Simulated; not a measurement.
# Cu6Se4K2, a composed functional: a self-consistent calculation at fixed positions

Program: an electronic-structure code (development build), plane waves with its own PAW datasets. The cell is a known structure type with other elements put in, then strained and with its atoms displaced. It was generated, and needn't be a real material.

## Input

Lengths are in Å, energies in eV and positions fractional. Keys for the starting density, mixing and convergence are left out.

```yaml
crystal:
  lattice:
    - [-0.001978, 4.04455, 0.007837]
    - [7.538947, -2.025978, -0.016259]
    - [3.341994, -0.016538, -7.671923]
  atoms:
    - { symbol: Cu, position: [0.068069, 0.120108, 0.602061] }
    - { symbol: Cu, position: [0.929567, 0.894668, 0.394669] }
    - { symbol: Se, position: [0.187536, 0.382243, 0.321509] }
    - { symbol: Se, position: [0.812398, 0.60549, 0.695654] }
    - { symbol: Cu, position: [0.679171, 0.369944, 0.575573] }
    - { symbol: Cu, position: [0.345043, 0.619548, 0.428214] }
    - { symbol: K, position: [0.140191, 0.264847, 0.964953] }
    - { symbol: K, position: [0.867948, 0.736657, 0.04032] }
    - { symbol: Cu, position: [0.581994, 0.182892, 0.365559] }
    - { symbol: Cu, position: [0.389071, 0.807562, 0.632351] }
    - { symbol: Se, position: [0.51768, 0.032574, 0.760975] }
    - { symbol: Se, position: [0.462775, 0.981124, 0.228622] }
kpoints:
  mp_grid: { grid: [5, 3, 3], shift: [0.0, 0.0, 0.0] }
magnetization:
  spin_polarized: false
scf:
  occupations: { method: fermi_dirac }
  lower_state_search: "off"
hamiltonian:
  pseudopotentials: { kind: paw }
  xc:
    exchange: { pbe: { weight: 1.0, kappa: 1.187, mu: 0.2005 } }
    correlation: pbe
basis:
  ecutwfc: 420
```

## Result

- Free energy: -64645.9255 eV per cell, -5387.1605 eV per atom (its zero depends on the PAW datasets)
- Energy extrapolated to zero smearing: -64645.9193 eV per cell
- Valence electrons: 196
- k-points at the start of the run: 23
- Spin: not polarised

Electrons near each atom are the smooth valence density's integral over a sphere (radii in Å: Cu 1.40, Se 1.40, K 1.40). The spheres may overlap, only waves up to 11 Å⁻¹ are summed, and the values aren't ionic charges.

| Atom | Electrons |
|---|---|
| Cu 1 | 18.74 |
| Cu 2 | 18.60 |
| Se 3 | 15.20 |
| Se 4 | 15.15 |
| Cu 5 | 18.61 |
| Cu 6 | 18.54 |
| K 7 | 7.86 |
| K 8 | 7.84 |
| Cu 9 | 18.73 |
| Cu 10 | 18.66 |
| Se 11 | 15.27 |
| Se 12 | 15.29 |

Long-wave Fourier components of the smooth valence density, as its integral over the cell times exp(-iG·r), in electrons:

| h k l | d, Å | Re | Im |
|---|---|---|---|
| 0 0 1 | 7.666 | -78.5 | 0.41 |
| 0 1 0 | 6.906 | 20.7 | -3.81 |
| 0 1 1 | 6.617 | -6.11 | -0.25 |
| 0 1 -1 | 4.338 | 9.41 | 4.89 |
| 0 1 2 | 4.126 | -11.3 | -1.20 |
| 1 0 0 | 3.882 | -20.2 | -2.69 |
| 1 -1 0 | 3.881 | -13.2 | -2.17 |
| 0 0 2 | 3.833 | -6.98 | -0.39 |
| 0 2 1 | 3.764 | 18.3 | -1.88 |
| 1 -1 -1 | 3.637 | -11.4 | 0.86 |
| 1 0 1 | 3.626 | -3.70 | 2.84 |
| 0 2 0 | 3.453 | -1.73 | -3.25 |
| 1 0 -1 | 3.321 | 22.4 | -0.32 |
| 1 -1 1 | 3.311 | 17.1 | -6.11 |

This state isn't known to be the ground state.
